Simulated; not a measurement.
# MnBr2, LDA +U with spin-orbit coupling: a self-consistent calculation at fixed positions

Program: an electronic-structure code (development build), plane waves with its own PAW datasets. The cell is a known structure type with other elements put in, then strained and with its atoms displaced. It was generated, and needn't be a real material.

## Input

Lengths are in Å, energies in eV and positions fractional. Keys for the starting density, mixing and convergence are left out.

```yaml
crystal:
  lattice:
    - [3.724524, -0.015254, -0.079026]
    - [-1.875472, 3.476921, -0.013917]
    - [-0.129557, -0.101145, 6.401893]
  atoms:
    - { symbol: Mn, position: [0.004415, 0.993206, 0.985457], spin: 4.5, spin_axis: [-0.02023, -0.01579, 0.99967] }
    - { symbol: Br, position: [0.348109, 0.659732, 0.254649] }
    - { symbol: Br, position: [0.596929, 0.308821, 0.761386] }
kpoints:
  mp_grid: { grid: [6, 5, 3], shift: [0.0, 0.5, 0.5] }
magnetization:
  noncollinear: true
  spin_orbit: true
scf:
  occupations: { method: fermi_dirac, width: 0.0213 }
hamiltonian:
  pseudopotentials: { kind: paw_fr }
  xc: lda
  hubbard:
    projectors: all-electron-ortho-atomic
    sites: [{ species: Mn, l: d, u_eff: 5.78 }]
basis:
  ecutwfc: 420
```

## Result

- Free energy: -9230.2880 eV per cell, -3076.7627 eV per atom (its zero depends on the PAW datasets)
- Energy extrapolated to zero smearing: -9230.2880 eV per cell
- Valence electrons: 29
- k-points at the start of the run: 90
- Spin: spinor wavefunctions
- Total spin moment of the cell: about (1.1, 3.0, 3.8) μB

Electrons near each atom are the smooth valence density's integral over a sphere (radii in Å: Mn 1.40, Br 1.40). The spheres may overlap, only waves up to 11 Å⁻¹ are summed, and the values aren't ionic charges. The spin moments are the program's own, under a smooth weight round each atom that overlaps its neighbours', so an atom can show some of a neighbour's spin and they needn't add up to the total.

| Atom | Electrons | Spin moment (x, y, z), μB |
|---|---|---|
| Mn 1 | 13.77 | 0.98, 2.62, 3.27 |
| Br 2 | 6.05 | 0.01, 0.03, 0.04 |
| Br 3 | 6.13 | 0.02, 0.05, 0.06 |

Eigenvalues of the Hubbard occupation matrices (spin and orbital together):

- Mn 1 3d: 0.01 0.02 0.02 0.07 0.09 1.00 1.00 1.00 1.00 1.00

Long-wave Fourier components of the smooth valence density, as its integral over the cell times exp(-iG·r), in electrons:

| h k l | d, Å | Re | Im |
|---|---|---|---|
| 0 0 1 | 6.395 | 13.6 | 1.15 |
| 0 1 0 | 3.468 | 7.79 | 0.14 |
| 1 -1 0 | 3.292 | 8.68 | -0.92 |
| 1 0 0 | 3.268 | 6.09 | -1.11 |
| 0 0 2 | 3.198 | 4.11 | 2.59 |
| 0 1 -1 | 3.090 | 4.96 | -1.34 |
| 0 1 1 | 3.009 | 15.2 | 1.62 |
| 1 0 -1 | 2.972 | 13.8 | -0.37 |
| 1 -1 -1 | 2.953 | 4.74 | -2.32 |
| 1 -1 1 | 2.901 | 15.1 | 0.33 |
| 1 0 1 | 2.851 | 6.20 | 0.15 |
| 0 1 -2 | 2.389 | 9.95 | -0.99 |
| 1 0 -2 | 2.346 | 10.7 | -1.22 |
| 1 -1 -2 | 2.319 | 9.02 | -2.05 |

This state isn't known to be the ground state.
